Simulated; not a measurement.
# Ti4Sr2N6, r2SCAN: a self-consistent calculation at fixed positions

Program: an electronic-structure code (development build), plane waves with its own PAW datasets. The cell is a known structure type with other elements put in, at an estimated volume. It was generated, and needn't be a real material.

## Input

Lengths are in Å, energies in eV and positions fractional. Keys for the starting density, mixing and convergence are left out.

```yaml
crystal:
  lattice:
    - [10.97976639, 0.0, 0.0]
    - [0.0, 4.01411595, 0.0]
    - [0.0, 0.0, 3.38963369]
  atoms:
    - { symbol: Ti, position: [0.072, 0.75, 0.72] }
    - { symbol: Ti, position: [0.428, 0.75, 0.72] }
    - { symbol: Ti, position: [0.572, 0.25, 0.28] }
    - { symbol: Ti, position: [0.928, 0.25, 0.28] }
    - { symbol: Sr, position: [0.25, 0.25, 0.245] }
    - { symbol: Sr, position: [0.75, 0.75, 0.755] }
    - { symbol: "N", position: [0.064, 0.25, 0.753] }
    - { symbol: "N", position: [0.436, 0.25, 0.753] }
    - { symbol: "N", position: [0.564, 0.75, 0.247] }
    - { symbol: "N", position: [0.936, 0.75, 0.247] }
    - { symbol: "N", position: [0.25, 0.75, 0.387] }
    - { symbol: "N", position: [0.75, 0.25, 0.613] }
kpoints:
  mp_grid: { grid: [2, 5, 5], shift: [0.0, 0.5, 0.5] }
magnetization:
  spin_polarized: false
scf:
  occupations: { method: fermi_dirac }
  lower_state_search: "off"
hamiltonian:
  pseudopotentials: { kind: paw }
  xc: r2scan
basis:
  ecutwfc: 500
```

## Result

- Free energy: -19448.6986 eV per cell, -1620.7249 eV per atom (its zero depends on the PAW datasets)
- Energy extrapolated to zero smearing: -19448.6398 eV per cell
- Valence electrons: 98
- k-points at the start of the run: 18
- Spin: not polarised

Electrons near each atom are the smooth valence density's integral over a sphere (radii in Å: Ti 1.40, Sr 1.40, N 1.02). The spheres may overlap, only waves up to 11 Å⁻¹ are summed, and the values aren't ionic charges.

| Atom | Electrons |
|---|---|
| Ti 1 | 11.23 |
| Ti 2 | 11.23 |
| Ti 3 | 11.23 |
| Ti 4 | 11.23 |
| Sr 5 | 8.72 |
| Sr 6 | 8.72 |
| N 7 | 4.95 |
| N 8 | 4.95 |
| N 9 | 4.95 |
| N 10 | 4.95 |
| N 11 | 4.94 |
| N 12 | 4.94 |

Long-wave Fourier components of the smooth valence density, as its integral over the cell times exp(-iG·r), in electrons:

| h k l | d, Å | Re | Im |
|---|---|---|---|
| 2 0 0 | 5.490 | 12.8 | 0.00 |
| 1 1 0 | 3.770 | 4.50 | 0.00 |
| 1 -1 0 | 3.770 | -4.50 | 0.00 |
| 0 0 1 | 3.390 | -11.3 | 0.00 |
| 1 0 1 | 3.239 | 3.75 | 0.00 |
| 1 0 -1 | 3.239 | -3.75 | 0.00 |
| 2 0 1 | 2.884 | 1.76 | 0.00 |
| 2 0 -1 | 2.884 | 1.76 | 0.00 |
| 4 0 0 | 2.745 | 8.29 | 0.00 |
| 3 1 0 | 2.704 | 15.7 | 0.00 |
| 3 -1 0 | 2.704 | -15.7 | 0.00 |
| 0 1 1 | 2.590 | -16.7 | 0.00 |
| 0 1 -1 | 2.590 | 16.7 | 0.00 |
| 1 1 1 | 2.521 | -6.97 | 0.00 |

This state isn't known to be the ground state.
